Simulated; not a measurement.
# Mn11Dy, PBE: a self-consistent calculation at fixed positions

Program: an electronic-structure code (development build), plane waves with its own PAW datasets. The cell is a crystal's, with a point defect. It was generated, and needn't be a real material.

## Input

Lengths are in Å, energies in eV and positions fractional. Keys for the starting density, mixing and convergence are left out.

```yaml
crystal:
  lattice:
    - [-0.039629, -0.024381, 4.676308]
    - [4.269295, -4.367284, 2.324268]
    - [4.256896, 4.315256, -2.396449]
  atoms:
    - { symbol: Mn, position: [0.45442, 0.783489, 0.774594] }
    - { symbol: Mn, position: [0.530817, 0.147443, 0.194138] }
    - { symbol: Mn, position: [0.691107, 0.787051, 0.189304] }
    - { symbol: Mn, position: [0.497687, 0.965677, 0.477118] }
    - { symbol: Mn, position: [0.515297, 0.520363, 0.966151] }
    - { symbol: Mn, position: [0.976613, 0.014353, 0.475393] }
    - { symbol: Mn, position: [0.015752, 0.523116, 0.019264] }
    - { symbol: Dy, position: [0.996537, 0.030341, 0.005835] }
    - { symbol: Mn, position: [0.085291, 0.347689, 0.360185] }
    - { symbol: Mn, position: [0.255749, 0.659432, 0.320642] }
    - { symbol: Mn, position: [0.041074, 0.671983, 0.643373] }
    - { symbol: Mn, position: [0.658646, 0.315915, 0.650416] }
kpoints:
  mp_grid: { grid: [5, 3, 3], shift: [0.5, 0.0, 0.5] }
magnetization:
  spin_polarized: false
scf:
  occupations: { method: fermi_dirac }
  lower_state_search: "off"
hamiltonian:
  pseudopotentials: { kind: paw }
  xc: pbe
basis:
  ecutwfc: 420
```

## Result

- Free energy: -53482.3623 eV per cell, -4456.8635 eV per atom (its zero depends on the PAW datasets)
- Energy extrapolated to zero smearing: -53481.7539 eV per cell
- Valence electrons: 185
- k-points at the start of the run: 23
- Spin: not polarised

Electrons near each atom are the smooth valence density's integral over a sphere (radii in Å: Mn 1.40, Dy 1.40). The spheres may overlap, only waves up to 11 Å⁻¹ are summed, and the values aren't ionic charges.

| Atom | Electrons |
|---|---|
| Mn 1 | 15.07 |
| Mn 2 | 14.99 |
| Mn 3 | 15.32 |
| Mn 4 | 15.02 |
| Mn 5 | 15.14 |
| Mn 6 | 15.17 |
| Mn 7 | 15.13 |
| Dy 8 | 18.10 |
| Mn 9 | 14.54 |
| Mn 10 | 14.95 |
| Mn 11 | 14.81 |
| Mn 12 | 14.41 |

Long-wave Fourier components of the smooth valence density, as its integral over the cell times exp(-iG·r), in electrons:

| h k l | d, Å | Re | Im |
|---|---|---|---|
| 0 1 0 | 6.112 | 4.26 | 17.6 |
| 0 0 1 | 6.037 | -1.67 | -16.4 |
| 0 1 -1 | 4.329 | -7.31 | 13.2 |
| 0 1 1 | 4.262 | -22.8 | -5.82 |
| 1 1 -1 | 4.132 | -6.44 | -34.0 |
| 1 0 -1 | 4.129 | 3.69 | 13.1 |
| 1 0 0 | 4.096 | 2.28 | 0.82 |
| 1 1 0 | 4.070 | 7.46 | 7.74 |
| 0 2 0 | 3.056 | 9.15 | -9.75 |
| 0 0 2 | 3.019 | 12.5 | -5.52 |
| 1 1 -2 | 2.993 | -5.90 | -11.7 |
| 1 2 -1 | 2.988 | -1.05 | -0.70 |
| 1 -1 -1 | 2.984 | 7.07 | 4.32 |
| 1 -1 0 | 2.983 | -13.9 | 15.0 |

This state isn't known to be the ground state.
